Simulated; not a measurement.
# Co3S2Sn2, r2SCAN: a self-consistent calculation at fixed positions

Program: an electronic-structure code (development build), plane waves with its own PAW datasets. The cell is strained, with displaced atoms. It was generated, and needn't be a real material.

## Input

Lengths are in Å, energies in eV and positions fractional. Keys for the starting density, mixing and convergence are left out.

```yaml
crystal:
  lattice:
    - [2.671548, 4.635537, 0.007182]
    - [-2.711164, 4.658409, 0.022761]
    - [0.00048, -3.083858, 4.374675]
  atoms:
    - { symbol: Co, position: [0.996552, 0.003991, 0.494563], spin: 3.0 }
    - { symbol: Co, position: [0.493881, 0.991227, 0.489265], spin: 3.0 }
    - { symbol: Co, position: [0.993106, 0.482535, 0.499358], spin: 3.0 }
    - { symbol: S, position: [0.273525, 0.285803, 0.825212] }
    - { symbol: S, position: [0.706301, 0.732453, 0.141704] }
    - { symbol: Sn, position: [0.502344, 0.496722, 0.500249] }
    - { symbol: Sn, position: [0.005756, 0.000468, 0.009775] }
kpoints:
  mp_grid: { grid: [4, 4, 4], shift: [0.0, 0.5, 0.5] }
magnetization:
  spin_polarized: true
scf:
  occupations: { method: fermi_dirac }
hamiltonian:
  pseudopotentials: { kind: paw }
  xc: r2scan
total_charge: 2
basis:
  ecutwfc: 500
```

## Result

- Free energy: -29312.1829 eV per cell, -4187.4547 eV per atom (its zero depends on the PAW datasets)
- Energy extrapolated to zero smearing: -29312.1268 eV per cell
- Valence electrons: 89
- k-points at the start of the run: 32
- Spin: collinear
- Total spin moment of the cell: about 3.9 μB

Electrons near each atom are the smooth valence density's integral over a sphere (radii in Å: Co 1.39, S 1.32, Sn 1.40). The spheres may overlap, only waves up to 11 Å⁻¹ are summed, and the values aren't ionic charges. The spin moments are the program's own, from other spheres that don't overlap.

| Atom | Electrons | Spin moment, μB |
|---|---|---|
| Co 1 | 16.94 | 1.41 |
| Co 2 | 16.97 | 1.42 |
| Co 3 | 16.99 | 1.36 |
| S 4 | 5.66 | -0.01 |
| S 5 | 5.41 | 0.02 |
| Sn 6 | 12.12 | -0.05 |
| Sn 7 | 12.08 | -0.04 |

Long-wave Fourier components of the smooth valence density, as its integral over the cell times exp(-iG·r), in electrons:

| h k l | d, Å | Re | Im |
|---|---|---|---|
| 0 1 0 | 4.417 | 13.3 | -1.35 |
| 0 0 1 | 4.385 | -39.3 | -1.71 |
| 1 0 0 | 4.374 | 12.8 | 0.05 |
| 1 1 -1 | 4.373 | 12.8 | 3.42 |
| 1 1 0 | 3.807 | -1.01 | -3.87 |
| 0 1 -1 | 3.796 | -1.14 | 4.31 |
| 1 0 -1 | 3.795 | -1.26 | -0.39 |
| 0 1 1 | 2.700 | 6.00 | -0.39 |
| 1 2 -1 | 2.695 | 7.33 | -1.66 |
| 1 -1 0 | 2.691 | 6.94 | 1.56 |
| 1 0 1 | 2.681 | 5.65 | -0.28 |
| 1 1 -2 | 2.676 | 5.80 | -2.04 |
| 2 1 -1 | 2.675 | 6.69 | 1.39 |
| 1 2 0 | 2.305 | 11.9 | 0.41 |

This state isn't known to be the ground state.
